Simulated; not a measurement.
# Sr2Hg, r2SCAN: a self-consistent calculation at fixed positions

Program: an electronic-structure code (development build), plane waves with its own PAW datasets. The cell is a known structure type with other elements put in, then strained and with its atoms displaced. It was generated, and needn't be a real material.

## Input

Lengths are in Å, energies in eV and positions fractional. Keys for the starting density, mixing and convergence are left out.

```yaml
crystal:
  lattice:
    - [-0.002202, 4.090074, -0.035944]
    - [4.044419, -0.002202, -0.007528]
    - [2.034723, 2.108935, -7.332665]
  atoms:
    - { symbol: Sr, position: [0.380111, 0.37772, 0.257563] }
    - { symbol: Sr, position: [0.610906, 0.624586, 0.74469] }
    - { symbol: Hg, position: [0.001685, 0.996227, 0.003189] }
kpoints:
  mp_grid: { grid: [5, 5, 3], shift: [0.5, 0.5, 0.5] }
magnetization:
  spin_polarized: false
scf:
  occupations: { method: fermi_dirac }
  lower_state_search: "off"
hamiltonian:
  pseudopotentials: { kind: paw }
  xc: r2scan
basis:
  ecutwfc: 500
```

## Result

- Free energy: -20939.2450 eV per cell, -6979.7483 eV per atom (its zero depends on the PAW datasets)
- Energy extrapolated to zero smearing: -20939.1925 eV per cell
- Valence electrons: 40
- k-points at the start of the run: 38
- Spin: not polarised

Electrons near each atom are the smooth valence density's integral over a sphere (radii in Å: Sr 1.40, Hg 1.40). The spheres may overlap, only waves up to 11 Å⁻¹ are summed, and the values aren't ionic charges.

| Atom | Electrons |
|---|---|
| Sr 1 | 7.98 |
| Sr 2 | 7.97 |
| Hg 3 | 18.62 |

Long-wave Fourier components of the smooth valence density, as its integral over the cell times exp(-iG·r), in electrons:

| h k l | d, Å | Re | Im |
|---|---|---|---|
| 0 0 1 | 7.310 | 17.7 | -0.37 |
| 1 0 1 | 3.957 | 7.57 | -0.62 |
| 1 0 0 | 3.921 | 6.19 | -0.41 |
| 0 1 1 | 3.902 | 7.11 | 0.17 |
| 0 1 0 | 3.894 | 6.59 | 0.42 |
| 0 0 2 | 3.655 | 3.24 | -0.42 |
| 1 0 2 | 3.160 | 20.7 | -0.55 |
| 0 1 2 | 3.118 | 20.2 | -0.36 |
| 0 1 -1 | 3.107 | 19.7 | 0.56 |
| 1 0 -1 | 3.106 | 19.4 | 0.35 |
| 1 -1 0 | 2.877 | 20.8 | -0.11 |
| 1 1 1 | 2.874 | 20.7 | 0.04 |
| 1 1 2 | 2.689 | 9.93 | -0.31 |
| 1 -1 1 | 2.686 | 10.4 | -0.64 |

This state isn't known to be the ground state.
